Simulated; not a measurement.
# VSr7F16, PBEsol +U: a self-consistent calculation at fixed positions

Program: an electronic-structure code (development build), plane waves with its own PAW datasets. The cell is a crystal's, with a point defect. It was generated, and needn't be a real material.

## Input

Lengths are in Å, energies in eV and positions fractional. Keys for the starting density, mixing and convergence are left out.

```yaml
crystal:
  lattice:
    - [0.0, 5.84195249, 5.84195249]
    - [5.84195249, 0.0, 5.84195249]
    - [5.84195249, 5.84195249, 0.0]
  atoms:
    - { symbol: V, position: [0.0, 0.0, 0.0], spin: 1.0 }
    - { symbol: Sr, position: [0.0, 0.0, 0.5] }
    - { symbol: Sr, position: [0.0, 0.5, 0.0] }
    - { symbol: Sr, position: [0.0, 0.5, 0.5] }
    - { symbol: Sr, position: [0.5, 0.0, 0.0] }
    - { symbol: Sr, position: [0.5, 0.0, 0.5] }
    - { symbol: Sr, position: [0.5, 0.5, 0.0] }
    - { symbol: Sr, position: [0.5, 0.5, 0.5] }
    - { symbol: F, position: [0.125, 0.125, 0.125] }
    - { symbol: F, position: [0.125, 0.125, 0.625] }
    - { symbol: F, position: [0.125, 0.625, 0.125] }
    - { symbol: F, position: [0.125, 0.625, 0.625] }
    - { symbol: F, position: [0.625, 0.125, 0.125] }
    - { symbol: F, position: [0.625, 0.125, 0.625] }
    - { symbol: F, position: [0.625, 0.625, 0.125] }
    - { symbol: F, position: [0.625, 0.625, 0.625] }
    - { symbol: F, position: [0.375, 0.375, 0.375] }
    - { symbol: F, position: [0.375, 0.375, 0.875] }
    - { symbol: F, position: [0.375, 0.875, 0.375] }
    - { symbol: F, position: [0.375, 0.875, 0.875] }
    - { symbol: F, position: [0.875, 0.375, 0.375] }
    - { symbol: F, position: [0.875, 0.375, 0.875] }
    - { symbol: F, position: [0.875, 0.875, 0.375] }
    - { symbol: F, position: [0.875, 0.875, 0.875] }
kpoints:
  mp_grid: { grid: [3, 3, 3], shift: [0.0, 0.0, 0.0] }
magnetization:
  spin_polarized: true
scf:
  occupations: { method: fermi_dirac, width: 0.0721 }
hamiltonian:
  pseudopotentials: { kind: paw }
  xc: pbesol
  hubbard:
    projectors: all-electron-ortho-atomic
    sites: [{ species: V, l: d, u_eff: 4.62 }]
basis:
  ecutwfc: 420
total_charge: 2
```

## Result

- Free energy: -40186.7087 eV per cell, -1674.4462 eV per atom (its zero depends on the PAW datasets)
- Energy extrapolated to zero smearing: -40186.5753 eV per cell
- Valence electrons: 193
- k-points at the start of the run: 4
- Spin: collinear
- Total spin moment of the cell: about 1.6 μB

Electrons near each atom are the smooth valence density's integral over a sphere (radii in Å: V 1.40, Sr 1.40, F 0.96). The spheres may overlap, only waves up to 11 Å⁻¹ are summed, and the values aren't ionic charges. The spin moments are the program's own, from other spheres that don't overlap.

| Atom | Electrons | Spin moment, μB |
|---|---|---|
| V 1 | 10.90 | 2.02 |
| Sr 2 | 8.02 | 0.00 |
| Sr 3 | 8.02 | 0.00 |
| Sr 4 | 8.02 | 0.00 |
| Sr 5 | 8.02 | 0.00 |
| Sr 6 | 8.02 | 0.00 |
| Sr 7 | 8.02 | 0.00 |
| Sr 8 | 8.02 | 0.00 |
| F 9 | 6.64 | -0.04 |
| F 10 | 6.64 | -0.04 |
| F 11 | 6.64 | -0.04 |
| F 12 | 6.66 | -0.04 |
| F 13 | 6.64 | -0.04 |
| F 14 | 6.66 | -0.04 |
| F 15 | 6.66 | -0.04 |
| F 16 | 6.66 | -0.04 |
| F 17 | 6.66 | -0.04 |
| F 18 | 6.66 | -0.04 |
| F 19 | 6.66 | -0.04 |
| F 20 | 6.64 | -0.04 |
| F 21 | 6.66 | -0.04 |
| F 22 | 6.64 | -0.04 |
| F 23 | 6.64 | -0.04 |
| F 24 | 6.64 | -0.04 |

Eigenvalues of the Hubbard occupation matrices (spin up; spin down):

- V 1 3d: 0.18 0.18 0.18 0.99 0.99; 0.02 0.02 0.08 0.08 0.08

Long-wave Fourier components of the smooth valence density, as its integral over the cell times exp(-iG·r), in electrons:

| h k l | d, Å | Re | Im |
|---|---|---|---|
| 1 1 1 | 6.746 | 3.01 | 0.00 |
| 0 0 1 | 6.746 | 3.01 | 0.00 |
| 0 1 0 | 6.746 | 3.01 | 0.00 |
| 1 0 0 | 6.746 | 3.01 | 0.00 |
| 0 1 1 | 5.842 | 3.12 | 0.00 |
| 1 0 1 | 5.842 | 3.12 | 0.00 |
| 1 1 0 | 5.842 | 3.12 | 0.00 |
| 1 2 1 | 4.131 | 3.14 | 0.00 |
| 2 1 1 | 4.131 | 3.14 | 0.00 |
| 0 1 -1 | 4.131 | 3.14 | 0.00 |
| 1 0 -1 | 4.131 | 3.14 | 0.00 |
| 1 1 2 | 4.131 | 3.14 | 0.00 |
| 1 -1 0 | 4.131 | 3.14 | 0.00 |
| 1 2 2 | 3.523 | 3.28 | 0.00 |

This state isn't known to be the ground state.
